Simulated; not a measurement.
# Se2K3NaO8, a composed functional: a self-consistent calculation at fixed positions

Program: an electronic-structure code (development build), plane waves with its own PAW datasets. The cell is a slab in vacuum. It was generated, and needn't be a real material.

## Input

Lengths are in Å, energies in eV and positions fractional. Keys for the starting density, mixing and convergence are left out.

```yaml
crystal:
  lattice:
    - [7.485771, 0.0, 0.0]
    - [0.042235, 5.732559, 0.0]
    - [0.0, 0.0, 21.11535408]
  atoms:
    - { symbol: Se, position: [0.227624, 0.886985, 0.56329196] }
    - { symbol: Se, position: [0.715662, 0.417634, 0.48354786] }
    - { symbol: K, position: [0.786759, 0.901424, 0.5619623] }
    - { symbol: K, position: [0.159859, 0.429429, 0.48337923] }
    - { symbol: K, position: [0.491202, 0.938976, 0.40255067] }
    - { symbol: Na, position: [0.994659, 0.95318, 0.40336363] }
    - { symbol: O, position: [0.447849, 0.898915, 0.5593022] }
    - { symbol: O, position: [0.495297, 0.425084, 0.48358499] }
    - { symbol: O, position: [0.176144, 0.922978, 0.48873733] }
    - { symbol: O, position: [0.156382, 0.112848, 0.59744933] }
    - { symbol: O, position: [0.148034, 0.66261, 0.59659615] }
    - { symbol: O, position: [0.791957, 0.213402, 0.44989636] }
    - { symbol: O, position: [0.77353, 0.391271, 0.55544471] }
    - { symbol: O, position: [0.78448, 0.657777, 0.44659194] }
kpoints:
  mp_grid: { grid: [3, 3, 1], shift: [0.5, 0.0, 0.0] }
magnetization:
  spin_polarized: false
scf:
  occupations: { method: fermi_dirac }
  lower_state_search: "off"
hamiltonian:
  pseudopotentials: { kind: paw }
  xc: { exchange: r2scan, correlation: pbe }
efield:
  axis: 3
  dipole_correction: true
basis:
  ecutwfc: 500
```

## Result

- Free energy: -21614.8402 eV per cell, -1543.9172 eV per atom (its zero depends on the PAW datasets)
- Energy extrapolated to zero smearing: -21614.7860 eV per cell
- Valence electrons: 116
- k-points at the start of the run: 5
- Spin: not polarised

Electrons near each atom are the smooth valence density's integral over a sphere (radii in Å: Se 1.40, K 1.40, Na 1.40, O 0.95). The spheres may overlap, only waves up to 11 Å⁻¹ are summed, and the values aren't ionic charges.

| Atom | Electrons |
|---|---|
| Se 1 | 18.94 |
| Se 2 | 19.32 |
| K 3 | 7.84 |
| K 4 | 7.86 |
| K 5 | 7.80 |
| Na 6 | 8.24 |
| O 7 | 5.80 |
| O 8 | 5.82 |
| O 9 | 5.90 |
| O 10 | 5.88 |
| O 11 | 5.85 |
| O 12 | 6.14 |
| O 13 | 5.88 |
| O 14 | 5.83 |

Long-wave Fourier components of the smooth valence density, as its integral over the cell times exp(-iG·r), in electrons:

| h k l | d, Å | Re | Im |
|---|---|---|---|
| 0 0 1 | 21.115 | -106 | 3.34 |
| 0 0 2 | 10.558 | 80.0 | -6.07 |
| 1 0 0 | 7.486 | 6.94 | 0.98 |
| 1 0 1 | 7.055 | 5.37 | 0.33 |
| 1 0 -1 | 7.055 | -16.4 | -5.22 |
| 0 0 3 | 7.038 | -46.0 | 7.15 |
| 1 0 2 | 6.106 | -16.9 | 1.95 |
| 1 0 -2 | 6.106 | 20.6 | 10.1 |
| 0 1 0 | 5.733 | 11.6 | 8.45 |
| 0 1 1 | 5.532 | -11.7 | -4.60 |
| 0 1 -1 | 5.532 | -3.77 | -8.15 |
| 0 0 4 | 5.279 | 13.9 | -5.96 |
| 1 0 3 | 5.128 | 24.4 | -6.57 |
| 1 0 -3 | 5.128 | -18.8 | -13.1 |

This state isn't known to be the ground state.
